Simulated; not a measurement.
# Ge4Pt4Se4, r2SCAN: a self-consistent calculation at fixed positions

Program: an electronic-structure code (development build), plane waves with its own PAW datasets. The cell is disordered. It was generated, and needn't be a real material.

## Input

Lengths are in Å, energies in eV and positions fractional. Keys for the starting density, mixing and convergence are left out.

```yaml
crystal:
  lattice:
    - [6.290428, -0.070377, 0.841883]
    - [-0.365004, 5.677185, -0.024393]
    - [0.52541, -0.147012, 6.233471]
  atoms:
    - { symbol: Ge, position: [0.663425, 0.711604, 0.180367] }
    - { symbol: Ge, position: [0.105074, 0.869879, 0.080022] }
    - { symbol: Ge, position: [0.443256, 0.417506, 0.469804] }
    - { symbol: Ge, position: [0.613369, 0.535696, 0.804331] }
    - { symbol: Pt, position: [0.510204, 0.0739, 0.002831] }
    - { symbol: Pt, position: [0.885406, 0.319851, 0.07876] }
    - { symbol: Pt, position: [0.462292, 0.891127, 0.591519] }
    - { symbol: Pt, position: [0.896699, 0.78231, 0.494053] }
    - { symbol: Se, position: [0.122596, 0.582448, 0.748617] }
    - { symbol: Se, position: [0.28441, 0.471954, 0.127987] }
    - { symbol: Se, position: [0.793922, 0.235712, 0.512401] }
    - { symbol: Se, position: [0.099752, 0.126843, 0.699894] }
kpoints:
  mp_grid: { grid: [3, 3, 3], shift: [0.5, 0.5, 0.5] }
magnetization:
  spin_polarized: false
scf:
  occupations: { method: gaussian, width: 0.1392 }
  lower_state_search: "off"
hamiltonian:
  pseudopotentials: { kind: paw }
  xc: r2scan
basis:
  ecutwfc: 500
```

## Result

- Free energy: -89266.9497 eV per cell, -7438.9125 eV per atom (its zero depends on the PAW datasets)
- Energy extrapolated to zero smearing: -89266.9237 eV per cell
- Valence electrons: 192
- k-points at the start of the run: 14
- Spin: not polarised

Electrons near each atom are the smooth valence density's integral over a sphere (radii in Å: Ge 1.40, Pt 1.40, Se 1.40). The spheres may overlap, only waves up to 11 Å⁻¹ are summed, and the values aren't ionic charges.

| Atom | Electrons |
|---|---|
| Ge 1 | 12.96 |
| Ge 2 | 12.78 |
| Ge 3 | 12.98 |
| Ge 4 | 12.98 |
| Pt 5 | 16.85 |
| Pt 6 | 16.97 |
| Pt 7 | 16.93 |
| Pt 8 | 16.99 |
| Se 9 | 15.20 |
| Se 10 | 15.13 |
| Se 11 | 15.10 |
| Se 12 | 15.06 |

Long-wave Fourier components of the smooth valence density, as the integral over the cell of the density times exp(-iG·r), in electrons:

| h k l | d, Å | Re | Im |
|---|---|---|---|
| 1 0 0 | 6.183 | -1.81 | 5.58 |
| 0 0 1 | 6.109 | -0.01 | 10.9 |
| 0 1 0 | 5.672 | -9.75 | 2.01 |
| 1 0 1 | 4.901 | 10.4 | -7.55 |
| 1 -1 0 | 4.333 | -1.57 | 4.00 |
| 0 1 -1 | 4.193 | -7.50 | -10.9 |
| 0 1 1 | 4.121 | -3.61 | -0.67 |
| 1 1 0 | 4.042 | 6.07 | -1.35 |
| 1 0 -1 | 3.944 | -10.1 | -14.6 |
| 1 -1 1 | 3.842 | -9.53 | -10.3 |
| 1 1 1 | 3.588 | 5.85 | -5.73 |
| 1 -1 -1 | 3.290 | -15.6 | 5.91 |
| 1 1 -1 | 3.189 | -17.8 | -5.23 |
| 2 0 0 | 3.091 | 16.5 | -6.94 |

This state isn't known to be the ground state.
